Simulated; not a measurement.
# AgNd, PBE: a self-consistent calculation at fixed positions

Program: an electronic-structure code (development build), plane waves with its own PAW datasets. The cell is a known structure type with other elements put in, at an estimated volume. It was generated, and needn't be a real material.

## Input

Lengths are in Å, energies in eV and positions fractional. Keys for the starting density, mixing and convergence are left out.

```yaml
crystal:
  lattice:
    - [3.629434, 0.0, 0.0]
    - [0.0, 3.629434, 0.0]
    - [0.0, 0.0, 3.629434]
  atoms:
    - { symbol: Ag, position: [0.0, 0.0, 0.0] }
    - { symbol: Nd, position: [0.5, 0.5, 0.5] }
kpoints:
  mp_grid: { grid: [5, 5, 5], shift: [0.5, 0.5, 0.5] }
magnetization:
  spin_polarized: false
scf:
  occupations: { method: fermi_dirac }
  lower_state_search: "off"
hamiltonian:
  pseudopotentials: { kind: paw }
  xc: pbe
basis:
  ecutwfc: 420
```

## Result

- Free energy: -14920.3301 eV per cell, -7460.1651 eV per atom (its zero depends on the PAW datasets)
- Energy extrapolated to zero smearing: -14920.0241 eV per cell
- Valence electrons: 33
- k-points at the start of the run: 10
- Spin: not polarised

Electrons near each atom are the smooth valence density's integral over a sphere (radii in Å: Ag 1.40, Nd 1.40). The spheres may overlap, only waves up to 11 Å⁻¹ are summed, and the values aren't ionic charges.

| Atom | Electrons |
|---|---|
| Ag 1 | 18.16 |
| Nd 2 | 11.57 |

Long-wave Fourier components of the smooth valence density, as its integral over the cell times exp(-iG·r), in electrons:

| h k l | d, Å | Re | Im |
|---|---|---|---|
| 0 0 1 | 3.629 | 6.21 | 0.00 |
| 0 1 0 | 3.629 | 6.21 | 0.00 |
| 1 0 0 | 3.629 | 6.21 | 0.00 |
| 0 1 1 | 2.566 | 16.3 | 0.00 |
| 0 1 -1 | 2.566 | 16.3 | 0.00 |
| 1 0 1 | 2.566 | 16.3 | 0.00 |
| 1 0 -1 | 2.566 | 16.3 | 0.00 |
| 1 1 0 | 2.566 | 16.3 | 0.00 |
| 1 -1 0 | 2.566 | 16.3 | 0.00 |
| 1 1 1 | 2.095 | 5.13 | 0.00 |
| 1 1 -1 | 2.095 | 5.13 | 0.00 |
| 1 -1 1 | 2.095 | 5.13 | 0.00 |
| 1 -1 -1 | 2.095 | 5.13 | 0.00 |
| 0 0 2 | 1.815 | 9.55 | 0.00 |

This state isn't known to be the ground state.
